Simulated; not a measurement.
# Tb3Mn3RuGa2, PBE +U: a self-consistent calculation at fixed positions

Program: an electronic-structure code (development build), plane waves with its own PAW datasets. The cell is a known structure type with other elements put in, at an estimated volume. It was generated, and needn't be a real material.

## Input

Lengths are in Å, energies in eV and positions fractional. Keys for the starting density, mixing and convergence are left out.

```yaml
crystal:
  lattice:
    - [7.02616927, 0.0, 0.0]
    - [-3.51308514, 6.08484408, 0.0]
    - [0.0, 0.0, 4.29611535]
  atoms:
    - { symbol: Tb, position: [0.564, 0.0, 0.5], spin: 6.0 }
    - { symbol: Tb, position: [0.436, 0.436, 0.5], spin: 6.0 }
    - { symbol: Tb, position: [0.0, 0.564, 0.5], spin: 6.0 }
    - { symbol: Mn, position: [0.244, 0.0, 0.0], spin: 4.5 }
    - { symbol: Mn, position: [0.756, 0.756, 0.0], spin: 4.5 }
    - { symbol: Mn, position: [0.0, 0.244, 0.0], spin: 4.5 }
    - { symbol: Ru, position: [0.0, 0.0, 0.5], spin: 2.0 }
    - { symbol: Ga, position: [0.3333, 0.6667, 0.0], spin: 0.0 }
    - { symbol: Ga, position: [0.6667, 0.3333, 0.0], spin: 0.0 }
kpoints:
  mp_grid: { grid: [3, 3, 4], shift: [0.0, 0.0, 0.0] }
magnetization:
  spin_polarized: true
scf:
  occupations: { method: fermi_dirac }
hamiltonian:
  pseudopotentials: { kind: paw }
  xc: pbe
  hubbard:
    projectors: all-electron-ortho-atomic
    sites:
      - { species: Mn, l: d, u_eff: 6.17 }
      - { species: Tb, l: f, u_eff: 2.14 }
basis:
  ecutwfc: 420
```

## Result

- Free energy: -54967.8450 eV per cell, -6107.5383 eV per atom (its zero depends on the PAW datasets)
- Energy extrapolated to zero smearing: -54967.7367 eV per cell
- Valence electrons: 144
- k-points at the start of the run: 12
- Spin: collinear
- Total spin moment of the cell: about 5.3 μB

Electrons near each atom are the smooth valence density's integral over a sphere (radii in Å: Tb 1.40, Mn 1.40, Ru 1.40, Ga 1.40). The spheres may overlap, only waves up to 11 Å⁻¹ are summed, and the values aren't ionic charges. The spin moments are the program's own, from other spheres that don't overlap.

| Atom | Electrons | Spin moment, μB |
|---|---|---|
| Tb 1 | 16.79 | 6.12 |
| Tb 2 | 16.79 | 6.12 |
| Tb 3 | 16.79 | 6.12 |
| Mn 4 | 14.02 | -4.47 |
| Mn 5 | 14.02 | -4.47 |
| Mn 6 | 14.02 | -4.47 |
| Ru 7 | 15.07 | -0.05 |
| Ga 8 | 12.33 | 0.10 |
| Ga 9 | 12.33 | 0.10 |

Long-wave Fourier components of the smooth valence density, as its integral over the cell times exp(-iG·r), in electrons:

| h k l | d, Å | Re | Im |
|---|---|---|---|
| 0 1 0 | 6.085 | 3.03 | 0.00 |
| 1 0 0 | 6.085 | 3.03 | 0.00 |
| 1 -1 0 | 6.085 | 3.02 | 0.00 |
| 0 0 1 | 4.296 | 2.41 | 0.00 |
| 1 1 0 | 3.513 | 5.86 | -2.25 |
| 1 -2 0 | 3.513 | 5.86 | -2.25 |
| 2 -1 0 | 3.513 | 5.86 | 2.25 |
| 0 1 1 | 3.510 | 1.91 | 0.00 |
| 0 1 -1 | 3.510 | 1.91 | 0.00 |
| 1 0 1 | 3.510 | 1.91 | 0.00 |
| 1 0 -1 | 3.510 | 1.91 | 0.00 |
| 1 -1 1 | 3.510 | 1.90 | 0.00 |
| 1 -1 -1 | 3.510 | 1.90 | 0.00 |
| 0 2 0 | 3.042 | 18.0 | 0.00 |

This state isn't known to be the ground state. An open f shell has many self-consistent states, and a run often ends in a higher one.
